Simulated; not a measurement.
# Ru2Sb2, PBE with spin-orbit coupling: a self-consistent calculation at fixed positions

Program: an electronic-structure code (development build), plane waves with its own PAW datasets. The cell is a known structure type with other elements put in, at an estimated volume. It was generated, and needn't be a real material.

## Input

Lengths are in Å, energies in eV and positions fractional. Keys for the starting density, mixing and convergence are left out.

```yaml
crystal:
  lattice:
    - [4.352247, 0.0, 0.0]
    - [-2.176123, 3.769161, 0.0]
    - [0.0, 0.0, 7.089177]
  atoms:
    - { symbol: Ru, position: [0.3333, 0.6667, 0.0], spin: 2, spin_axis: [0.0, 0.0, 1.0] }
    - { symbol: Ru, position: [0.6666, 0.3333, 0.5], spin: 2, spin_axis: [0.0, 0.0, 1.0] }
    - { symbol: Sb, position: [0.3333, 0.6667, 0.37] }
    - { symbol: Sb, position: [0.6666, 0.3333, 0.87] }
kpoints:
  mp_grid: { grid: [5, 5, 3], shift: [0.0, 0.0, 0.0] }
magnetization:
  noncollinear: true
  spin_orbit: true
scf:
  occupations: { method: fermi_dirac }
hamiltonian:
  pseudopotentials: { kind: paw_fr }
  xc: pbe
basis:
  ecutwfc: 420
```

## Result

- Free energy: -24731.7648 eV per cell, -6182.9412 eV per atom (its zero depends on the PAW datasets)
- Energy extrapolated to zero smearing: -24731.6979 eV per cell
- Valence electrons: 62
- k-points at the start of the run: 22
- Spin: spinor wavefunctions, with every site's spin moment under 0.01 μB

Electrons near each atom are the smooth valence density's integral over a sphere (radii in Å: Ru 1.40, Sb 1.40). The spheres may overlap, only waves up to 11 Å⁻¹ are summed, and the values aren't ionic charges.

| Atom | Electrons |
|---|---|
| Ru 1 | 14.99 |
| Ru 2 | 14.99 |
| Sb 3 | 13.17 |
| Sb 4 | 13.17 |

Long-wave Fourier components of the smooth valence density, as its integral over the cell times exp(-iG·r), in electrons:

| h k l | d, Å | Re | Im |
|---|---|---|---|
| 0 1 0 | 3.769 | -21.9 | 0.00 |
| 1 -1 0 | 3.769 | -21.9 | -0.01 |
| 1 0 0 | 3.769 | -21.9 | -0.01 |
| 0 0 2 | 3.545 | 20.8 | 20.0 |
| 0 1 1 | 3.328 | 12.1 | 6.87 |
| 0 1 -1 | 3.328 | -12.1 | 6.87 |
| 1 -1 1 | 3.328 | 12.1 | 6.87 |
| 1 -1 -1 | 3.328 | -12.1 | 6.86 |
| 1 0 1 | 3.328 | -12.1 | -6.87 |
| 1 0 -1 | 3.328 | 12.1 | -6.86 |
| 0 1 2 | 2.582 | -7.82 | -7.68 |
| 0 1 -2 | 2.582 | -7.82 | 7.68 |
| 1 -1 2 | 2.582 | -7.83 | -7.68 |
| 1 -1 -2 | 2.582 | -7.83 | 7.68 |

This state isn't known to be the ground state.
